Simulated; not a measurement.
# ScPd3SiRhH6O2, a composed functional: a self-consistent calculation at fixed positions

Program: an electronic-structure code (development build), plane waves with its own PAW datasets. The cell is a stack of two films. It was generated, and needn't be a real material.

## Input

Lengths are in Å, energies in eV and positions fractional. Keys for the starting density, mixing and convergence are left out.

```yaml
crystal:
  lattice:
    - [4.239988, 0.003991, -0.057997]
    - [0.009334, -4.317549, -0.030564]
    - [-0.125132, 0.065147, 9.219865]
  atoms:
    - { symbol: Sc, position: [0.751856, 0.122968, 0.308099] }
    - { symbol: Pd, position: [0.246674, 0.119456, 0.101293] }
    - { symbol: Pd, position: [0.74756, 0.61779, 0.105858] }
    - { symbol: Pd, position: [0.256129, 0.620823, 0.310878] }
    - { symbol: Si, position: [0.259973, 0.618181, 0.101951] }
    - { symbol: Rh, position: [0.962624, 0.294794, 0.902777] }
    - { symbol: H, position: [0.889662, 0.831019, 0.517956] }
    - { symbol: H, position: [0.82993, 0.563449, 0.788093] }
    - { symbol: O, position: [0.414251, 0.769039, 0.689912] }
    - { symbol: O, position: [0.305527, 0.630826, 0.613064] }
    - { symbol: H, position: [0.123514, 0.132494, 0.746651] }
    - { symbol: H, position: [0.589083, 0.257019, 0.561954] }
    - { symbol: H, position: [0.277919, 0.511945, 0.932025] }
    - { symbol: H, position: [0.649897, 0.088878, 0.878099] }
kpoints:
  mp_grid: { grid: [4, 4, 2], shift: [0.0, 0.5, 0.5] }
magnetization:
  spin_polarized: false
scf:
  occupations: { method: methfessel_paxton, width: 0.0628 }
  lower_state_search: "off"
hamiltonian:
  pseudopotentials: { kind: paw }
  xc:
    exchange: { pbe: { weight: 1.0, kappa: 0.972, mu: 0.1923 } }
    correlation: pbe
basis:
  ecutwfc: 420
```

## Result

- Free energy: -31220.2815 eV per cell, -2230.0201 eV per atom (its zero depends on the PAW datasets)
- Energy extrapolated to zero smearing: -31220.2816 eV per cell
- Valence electrons: 104
- k-points at the start of the run: 16
- Spin: not polarised

Electrons near each atom are the smooth valence density's integral over a sphere (radii in Å: Sc 1.40, Pd 1.40, Si 1.40, Rh 1.40, H 0.66, O 0.95). The spheres may overlap, only waves up to 11 Å⁻¹ are summed, and the values aren't ionic charges.

| Atom | Electrons |
|---|---|
| Sc 1 | 9.35 |
| Pd 2 | 17.92 |
| Pd 3 | 17.85 |
| Pd 4 | 17.60 |
| Si 5 | 6.17 |
| Rh 6 | 16.83 |
| H 7 | 0.51 |
| H 8 | 0.61 |
| O 9 | 6.64 |
| O 10 | 6.63 |
| H 11 | 0.58 |
| H 12 | 0.49 |
| H 13 | 0.74 |
| H 14 | 0.66 |

Long-wave Fourier components of the smooth valence density, as its integral over the cell times exp(-iG·r), in electrons:

| h k l | d, Å | Re | Im |
|---|---|---|---|
| 0 0 1 | 9.217 | 26.6 | -26.3 |
| 0 0 2 | 4.608 | -6.25 | -9.54 |
| 0 1 0 | 4.317 | -12.9 | 0.57 |
| 1 0 0 | 4.239 | 6.77 | -11.5 |
| 0 1 -1 | 3.931 | -6.65 | -17.2 |
| 1 0 -1 | 3.892 | 16.2 | 3.43 |
| 0 1 1 | 3.889 | 5.34 | -13.6 |
| 1 0 1 | 3.812 | 9.04 | 9.44 |
| 0 1 -2 | 3.173 | -12.8 | -6.31 |
| 1 0 -2 | 3.163 | 10.7 | -8.77 |
| 0 1 2 | 3.129 | 15.0 | -11.2 |
| 1 0 2 | 3.078 | 0.77 | 18.5 |
| 0 0 3 | 3.072 | 8.49 | -1.90 |
| 1 1 0 | 3.026 | 2.88 | -15.5 |

This state isn't known to be the ground state.
